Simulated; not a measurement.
# Cs2, PBE: a self-consistent calculation at fixed positions

Program: an electronic-structure code (development build), plane waves with its own PAW datasets. The cell is strained, with displaced atoms. It was generated, and needn't be a real material.

## Input

Lengths are in Å, energies in eV and positions fractional. Keys for the starting density, mixing and convergence are left out.

```yaml
crystal:
  lattice:
    - [-0.028443, 6.095465, 5.983273]
    - [2.986588, -3.107878, 3.03756]
    - [3.033968, 3.117346, -3.075472]
  atoms:
    - { symbol: Cs, position: [0.975851, 0.104741, 0.085237] }
    - { symbol: Cs, position: [0.488412, 0.494658, 0.530458] }
kpoints:
  mp_grid: { grid: [2, 4, 4], shift: [0.5, 0.5, 0.5] }
magnetization:
  spin_polarized: false
scf:
  occupations: { method: fermi_dirac }
  lower_state_search: "off"
hamiltonian:
  pseudopotentials: { kind: paw }
  xc: pbe
basis:
  ecutwfc: 420
```

## Result

- Free energy: -11341.5519 eV per cell, -5670.7759 eV per atom (its zero depends on the PAW datasets)
- Energy extrapolated to zero smearing: -11341.5166 eV per cell
- Valence electrons: 18
- k-points at the start of the run: 16
- Spin: not polarised

Electrons near each atom are the smooth valence density's integral over a sphere (radii in Å: Cs 1.40). The spheres may overlap, only waves up to 11 Å⁻¹ are summed, and the values aren't ionic charges.

| Atom | Electrons |
|---|---|
| Cs 1 | 6.66 |
| Cs 2 | 6.66 |

Long-wave Fourier components of the smooth valence density, as its integral over the cell times exp(-iG·r), in electrons:

| h k l | d, Å | Re | Im |
|---|---|---|---|
| 1 0 0 | 8.540 | -0.07 | 0.60 |
| 0 0 1 | 4.981 | -0.69 | -1.80 |
| 0 1 0 | 4.929 | -1.17 | -3.61 |
| 0 1 -1 | 4.362 | 9.94 | 0.51 |
| 1 0 1 | 4.311 | 9.58 | -2.46 |
| 1 -1 0 | 4.299 | 8.40 | 3.80 |
| 1 0 -1 | 4.293 | 8.63 | 4.45 |
| 2 0 0 | 4.270 | 9.62 | 2.20 |
| 1 1 0 | 4.240 | 9.17 | -1.86 |
| 1 -1 1 | 3.913 | -0.12 | 1.90 |
| 1 1 -1 | 3.856 | 0.19 | -1.17 |
| 2 -1 0 | 3.253 | -1.47 | 2.47 |
| 2 0 1 | 3.249 | -0.09 | -0.65 |
| 2 0 -1 | 3.234 | -0.95 | 1.43 |

This state isn't known to be the ground state.
